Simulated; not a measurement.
# NaFeO2, a composed functional: a self-consistent calculation at fixed positions

Program: an electronic-structure code (development build), plane waves with its own PAW datasets. The cell matches entry 1010644 of the Crystallography Open Database, at 1.032 times its volume per atom.

## Input

Lengths are in Å, energies in eV and positions fractional. Keys for the starting density, mixing and convergence are left out.

```yaml
crystal:
  lattice:
    - [0.823821, -2.937707, 0.0]
    - [0.0, 1.584361, -2.607411]
    - [4.825986, 2.937707, 0.0]
  atoms:
    - { symbol: Na, position: [0.0, 0.0, 0.0] }
    - { symbol: Fe, position: [0.5, 0.5, 0.5], spin: 4.0 }
    - { symbol: O, position: [0.222, 0.778, 0.666] }
    - { symbol: O, position: [0.778, 0.222, 0.334] }
kpoints:
  mp_grid: { grid: [7, 7, 4], shift: [0, 0, 0] }
magnetization:
  spin_polarized: true
scf:
  occupations: { method: fermi_dirac }
hamiltonian:
  pseudopotentials: { kind: paw }
  xc:
    exchange: pbe
    correlation: pbe
    exx: { coeff: 0.14, omega: 0.196 }
basis:
  ecutwfc: 420
```

## Result

- Free energy: -7101.3213 eV per cell, -1775.3303 eV per atom (its zero depends on the PAW datasets)
- Energy extrapolated to zero smearing: -7101.3212 eV per cell
- Valence electrons: 37
- k-points at the start of the run: 60
- Spin: collinear
- Total spin moment of the cell: about 5.0 μB

Electrons near each atom are the smooth valence density's integral over a sphere (radii in Å: Na 1.40, Fe 1.40, O 0.95). The spheres may overlap, only waves up to 11 Å⁻¹ are summed, and the values aren't ionic charges. The spin moments are the program's own, from other spheres that don't overlap.

| Atom | Electrons | Spin moment, μB |
|---|---|---|
| Na 1 | 8.36 | 0.01 |
| Fe 2 | 16.20 | 3.92 |
| O 3 | 5.78 | 0.33 |
| O 4 | 5.78 | 0.33 |

Long-wave Fourier components of the smooth valence density, as its integral over the cell times exp(-iG·r), in electrons:

| h k l | d, Å | Re | Im |
|---|---|---|---|
| 0 0 1 | 5.368 | -11.7 | 0.00 |
| 0 0 2 | 2.684 | 12.6 | 0.00 |
| 0 1 0 | 2.607 | -2.56 | 0.00 |
| 1 0 0 | 2.607 | -2.56 | 0.00 |
| 1 -1 -1 | 2.607 | -2.56 | 0.00 |
| 0 1 1 | 2.511 | 8.70 | 0.00 |
| 1 0 -1 | 2.511 | 8.70 | 0.00 |
| 1 -1 0 | 2.511 | 8.70 | 0.00 |
| 0 1 -1 | 2.209 | 20.2 | 0.00 |
| 1 0 1 | 2.209 | 20.2 | 0.00 |
| 1 -1 -2 | 2.209 | 20.2 | 0.00 |
| 0 1 2 | 2.043 | 1.69 | 0.00 |
| 1 0 -2 | 2.043 | 1.69 | 0.00 |
| 1 -1 1 | 2.043 | 1.69 | 0.00 |

This state isn't known to be the ground state.
